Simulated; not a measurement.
# Y2As2Ga3P3, PBE: a self-consistent calculation at fixed positions

Program: an electronic-structure code (development build), plane waves with its own PAW datasets. The cell is a stack of two films. It was generated, and needn't be a real material.

## Input

Lengths are in Å, energies in eV and positions fractional. Keys for the starting density, mixing and convergence are left out.

```yaml
crystal:
  lattice:
    - [3.803349, 0.025301, 0.001138]
    - [1.923586, 3.48616, 0.001173]
    - [0.004651, 0.00285, 15.956928]
  atoms:
    - { symbol: "Y", position: [0.615362, 0.509298, 0.05775] }
    - { symbol: "Y", position: [0.95764, 0.834164, 0.273222] }
    - { symbol: As, position: [0.288111, 0.164977, 0.166074] }
    - { symbol: As, position: [0.611409, 0.502601, 0.384647] }
    - { symbol: Ga, position: [0.664223, 0.233116, 0.517061] }
    - { symbol: Ga, position: [0.976021, 0.574162, 0.700361] }
    - { symbol: Ga, position: [0.327055, 0.899302, 0.885958] }
    - { symbol: P, position: [0.966505, 0.562995, 0.567187] }
    - { symbol: P, position: [0.334782, 0.887164, 0.747049] }
    - { symbol: P, position: [0.654815, 0.247109, 0.926634] }
kpoints:
  mp_grid: { grid: [5, 5, 2], shift: [0.0, 0.0, 0.5] }
magnetization:
  spin_polarized: false
scf:
  occupations: { method: fermi_dirac, width: 0.0593 }
  lower_state_search: "off"
hamiltonian:
  pseudopotentials: { kind: paw }
  xc: pbe
basis:
  ecutwfc: 420
```

## Result

- Free energy: -31030.0525 eV per cell, -3103.0052 eV per atom (its zero depends on the PAW datasets)
- Energy extrapolated to zero smearing: -31030.0406 eV per cell
- Valence electrons: 106
- k-points at the start of the run: 25
- Spin: not polarised

Electrons near each atom are the smooth valence density's integral over a sphere (radii in Å: Y 1.40, As 1.40, Ga 1.40, P 1.39). The spheres may overlap, only waves up to 11 Å⁻¹ are summed, and the values aren't ionic charges.

| Atom | Electrons |
|---|---|
| Y 1 | 9.12 |
| Y 2 | 8.94 |
| As 3 | 14.32 |
| As 4 | 14.13 |
| Ga 5 | 12.27 |
| Ga 6 | 12.53 |
| Ga 7 | 12.47 |
| P 8 | 4.84 |
| P 9 | 4.78 |
| P 10 | 4.92 |

Long-wave Fourier components of the smooth valence density, as its integral over the cell times exp(-iG·r), in electrons:

| h k l | d, Å | Re | Im |
|---|---|---|---|
| 0 0 1 | 15.957 | -2.41 | -5.97 |
| 0 0 2 | 7.979 | -2.45 | 0.54 |
| 0 0 3 | 5.319 | -6.32 | -1.02 |
| 0 0 4 | 3.989 | -6.59 | 10.8 |
| 0 1 0 | 3.473 | -8.61 | -3.31 |
| 0 1 1 | 3.394 | 3.89 | 3.65 |
| 0 1 -1 | 3.394 | 24.9 | 4.74 |
| 1 1 0 | 3.354 | 3.59 | -9.96 |
| 1 0 0 | 3.318 | -9.74 | 3.45 |
| 1 1 1 | 3.283 | -6.72 | -19.8 |
| 1 1 -1 | 3.282 | -8.53 | -7.84 |
| 1 0 1 | 3.249 | -1.87 | -12.1 |
| 1 0 -1 | 3.248 | -7.02 | -28.8 |
| 0 0 5 | 3.191 | -16.9 | 10.9 |

This state isn't known to be the ground state.
